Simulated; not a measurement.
# Ag2Na6S4Se, PBE: a self-consistent calculation at fixed positions

Program: an electronic-structure code (development build), plane waves with its own PAW datasets. The cell is a crystal's, with a point defect. It was generated, and needn't be a real material.

## Input

Lengths are in Å, energies in eV and positions fractional. Keys for the starting density, mixing and convergence are left out.

```yaml
crystal:
  lattice:
    - [0.043649, 0.027151, 7.228222]
    - [6.691392, 0.000901, 0.040383]
    - [3.32476, 6.547211, -3.569152]
  atoms:
    - { symbol: Ag, position: [0.001498, 0.989367, 0.005975] }
    - { symbol: Ag, position: [0.496431, 0.012766, 0.993792] }
    - { symbol: Na, position: [0.240564, 0.509957, 0.995271] }
    - { symbol: Na, position: [0.74984, 0.487482, 0.008851] }
    - { symbol: S, position: [0.12345, 0.155107, 0.241315] }
    - { symbol: S, position: [0.864563, 0.867736, 0.73433] }
    - { symbol: S, position: [0.366145, 0.394821, 0.735745] }
    - { symbol: S, position: [0.629999, 0.598119, 0.255447] }
    - { symbol: Na, position: [0.475589, 0.770727, 0.453081] }
    - { symbol: Na, position: [0.034617, 0.213711, 0.554004] }
    - { symbol: Na, position: [0.508464, 0.249658, 0.541994] }
    - { symbol: Na, position: [0.993882, 0.762817, 0.465195] }
    - { symbol: Se, position: [0.177953, 0.586902, 0.330868] }
kpoints:
  mp_grid: { grid: [3, 3, 3], shift: [0.5, 0.5, 0.0] }
magnetization:
  spin_polarized: false
scf:
  occupations: { method: fermi_dirac }
  lower_state_search: "off"
hamiltonian:
  pseudopotentials: { kind: paw }
  xc: pbe
basis:
  ecutwfc: 420
```

## Result

- Free energy: -33185.1961 eV per cell, -2552.7074 eV per atom (its zero depends on the PAW datasets)
- Energy extrapolated to zero smearing: -33185.1335 eV per cell
- Valence electrons: 132
- k-points at the start of the run: 14
- Spin: not polarised

Electrons near each atom are the smooth valence density's integral over a sphere (radii in Å: Ag 1.40, Na 1.40, S 1.32, Se 1.40). The spheres may overlap, only waves up to 11 Å⁻¹ are summed, and the values aren't ionic charges.

| Atom | Electrons |
|---|---|
| Ag 1 | 18.04 |
| Ag 2 | 17.99 |
| Na 3 | 8.24 |
| Na 4 | 8.24 |
| S 5 | 5.25 |
| S 6 | 5.26 |
| S 7 | 5.30 |
| S 8 | 5.23 |
| Na 9 | 8.36 |
| Na 10 | 8.26 |
| Na 11 | 8.34 |
| Na 12 | 8.34 |
| Se 13 | 15.01 |

Long-wave Fourier components of the smooth valence density, as its integral over the cell times exp(-iG·r), in electrons:

| h k l | d, Å | Re | Im |
|---|---|---|---|
| 0 0 1 | 6.560 | 11.4 | -12.5 |
| 1 0 0 | 6.351 | 6.92 | -15.7 |
| 1 0 -1 | 6.311 | 8.27 | 13.5 |
| 0 1 1 | 5.961 | 34.1 | 7.26 |
| 0 1 0 | 5.960 | 7.00 | 6.73 |
| 1 1 0 | 4.940 | 2.50 | 15.6 |
| 1 -1 -1 | 4.881 | -3.33 | -15.5 |
| 1 1 1 | 3.956 | -6.01 | -7.76 |
| 1 1 -1 | 3.936 | 3.98 | -3.31 |
| 1 -1 0 | 3.925 | 4.70 | 3.98 |
| 1 -1 -2 | 3.907 | -2.62 | 6.56 |
| 1 0 1 | 3.754 | -10.9 | 1.62 |
| 1 0 -2 | 3.729 | -12.7 | 3.47 |
| 0 1 2 | 3.661 | 2.86 | -11.7 |

This state isn't known to be the ground state.
